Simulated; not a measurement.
# V2Na2F4O4Co, PBE: a self-consistent calculation at fixed positions

Program: an electronic-structure code (development build), plane waves with its own PAW datasets. The cell is a crystal's, with a point defect. It was generated, and needn't be a real material.

## Input

Lengths are in Å, energies in eV and positions fractional. Keys for the starting density, mixing and convergence are left out.

```yaml
crystal:
  lattice:
    - [6.238744, 0.058383, 0.07344]
    - [0.033229, 3.849728, 0.035868]
    - [-2.375776, 0.043789, 6.907549]
  atoms:
    - { symbol: V, position: [0.357851, 0.266886, 0.286808] }
    - { symbol: V, position: [0.636628, 0.748117, 0.713761] }
    - { symbol: Na, position: [0.141166, 0.249991, 0.708683] }
    - { symbol: Na, position: [0.872094, 0.754036, 0.2999] }
    - { symbol: F, position: [0.130614, 0.245345, 0.380643] }
    - { symbol: F, position: [0.866614, 0.752321, 0.615717] }
    - { symbol: F, position: [0.62942, 0.238021, 0.25695] }
    - { symbol: F, position: [0.36133, 0.756961, 0.736093] }
    - { symbol: O, position: [0.587591, 0.241553, 0.64176] }
    - { symbol: O, position: [0.408072, 0.738247, 0.357365] }
    - { symbol: O, position: [0.211375, 0.268309, 0.054312] }
    - { symbol: O, position: [0.792964, 0.75261, 0.946365] }
    - { symbol: Co, position: [0.45119, 0.812049, 0.016571] }
kpoints:
  mp_grid: { grid: [3, 5, 3], shift: [0.0, 0.5, 0.5] }
magnetization:
  spin_polarized: false
scf:
  occupations: { method: fermi_dirac }
  lower_state_search: "off"
hamiltonian:
  pseudopotentials: { kind: paw }
  xc: pbe
total_charge: 1
basis:
  ecutwfc: 420
```

## Result

- Free energy: -19438.2615 eV per cell, -1495.2509 eV per atom (its zero depends on the PAW datasets)
- Energy extrapolated to zero smearing: -19438.0649 eV per cell
- Valence electrons: 112
- k-points at the start of the run: 23
- Spin: not polarised

Electrons near each atom are the smooth valence density's integral over a sphere (radii in Å: V 1.40, Na 1.40, F 0.96, O 0.95, Co 1.39). The spheres may overlap, only waves up to 11 Å⁻¹ are summed, and the values aren't ionic charges.

| Atom | Electrons |
|---|---|
| V 1 | 14.16 |
| V 2 | 13.92 |
| Na 3 | 8.26 |
| Na 4 | 8.27 |
| F 5 | 6.75 |
| F 6 | 6.73 |
| F 7 | 6.74 |
| F 8 | 6.78 |
| O 9 | 5.58 |
| O 10 | 5.59 |
| O 11 | 5.63 |
| O 12 | 5.59 |
| Co 13 | 16.07 |

Long-wave Fourier components of the smooth valence density, as its integral over the cell times exp(-iG·r), in electrons:

| h k l | d, Å | Re | Im |
|---|---|---|---|
| 0 0 1 | 6.934 | -1.42 | -1.70 |
| 1 0 0 | 5.922 | -24.7 | -5.61 |
| 1 0 -1 | 5.423 | -1.28 | -5.50 |
| 1 0 1 | 3.934 | -19.7 | -3.22 |
| 0 1 0 | 3.849 | 4.73 | 12.8 |
| 1 0 -2 | 3.512 | -4.07 | -6.66 |
| 0 0 2 | 3.467 | -19.7 | -2.59 |
| 0 1 1 | 3.392 | -12.7 | 12.1 |
| 0 1 -1 | 3.339 | 21.7 | 10.8 |
| 1 1 0 | 3.262 | -27.9 | -10.6 |
| 1 -1 0 | 3.194 | 19.2 | 11.0 |
| 1 1 -1 | 3.148 | -16.1 | -11.7 |
| 1 -1 -1 | 3.129 | 3.45 | 9.96 |
| 2 0 -1 | 3.097 | -13.5 | 8.90 |

This state isn't known to be the ground state.
